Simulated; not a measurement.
# O2Se2Dy2, PBE: a self-consistent calculation at fixed positions

Program: an electronic-structure code (development build), plane waves with its own PAW datasets. The cell is a known structure type with other elements put in, then strained and with its atoms displaced. It was generated, and needn't be a real material.

## Input

Lengths are in Å, energies in eV and positions fractional. Keys for the starting density, mixing and convergence are left out.

```yaml
crystal:
  lattice:
    - [3.960417, 0.010334, 0.025168]
    - [0.010334, 4.019842, -0.055103]
    - [0.04502, -0.098567, 7.013373]
  atoms:
    - { symbol: O, position: [0.972947, 0.011253, 0.99199] }
    - { symbol: O, position: [0.505424, 0.524981, 0.985014] }
    - { symbol: Se, position: [0.960965, 0.521527, 0.628742] }
    - { symbol: Se, position: [0.504008, 0.98484, 0.383181] }
    - { symbol: Dy, position: [0.977857, 0.506566, 0.187871] }
    - { symbol: Dy, position: [0.487167, 0.021609, 0.80298] }
kpoints:
  mp_grid: { grid: [5, 5, 3], shift: [0.0, 0.0, 0.0] }
magnetization:
  spin_polarized: false
scf:
  occupations: { method: fermi_dirac }
  lower_state_search: "off"
hamiltonian:
  pseudopotentials: { kind: paw }
  xc: pbe
basis:
  ecutwfc: 420
```

## Result

- Free energy: -33283.6710 eV per cell, -5547.2785 eV per atom (its zero depends on the PAW datasets)
- Energy extrapolated to zero smearing: -33282.9885 eV per cell
- Valence electrons: 84
- k-points at the start of the run: 38
- Spin: not polarised

Electrons near each atom are the smooth valence density's integral over a sphere (radii in Å: O 0.95, Se 1.40, Dy 1.40). The spheres may overlap, only waves up to 11 Å⁻¹ are summed, and the values aren't ionic charges.

| Atom | Electrons |
|---|---|
| O 1 | 5.56 |
| O 2 | 5.56 |
| Se 3 | 14.86 |
| Se 4 | 14.88 |
| Dy 5 | 17.77 |
| Dy 6 | 17.84 |

Long-wave Fourier components of the smooth valence density, as its integral over the cell times exp(-iG·r), in electrons:

| h k l | d, Å | Re | Im |
|---|---|---|---|
| 0 0 1 | 7.011 | 3.02 | 2.00 |
| 0 1 0 | 4.019 | 0.01 | 1.97 |
| 1 0 0 | 3.960 | -0.56 | 5.32 |
| 0 1 -1 | 3.529 | -3.26 | -11.2 |
| 0 0 2 | 3.506 | -10.4 | 0.16 |
| 1 0 1 | 3.467 | 2.42 | -10.5 |
| 0 1 1 | 3.445 | 0.48 | 7.22 |
| 1 0 -1 | 3.429 | 0.62 | 8.80 |
| 1 1 0 | 2.828 | -36.3 | -2.78 |
| 1 -1 0 | 2.813 | -35.1 | -5.79 |
| 0 1 -2 | 2.679 | -0.82 | -33.5 |
| 1 0 2 | 2.642 | 3.19 | -34.5 |
| 1 -1 1 | 2.637 | 17.6 | 1.93 |
| 1 1 -1 | 2.632 | 15.4 | 0.85 |

This state isn't known to be the ground state.
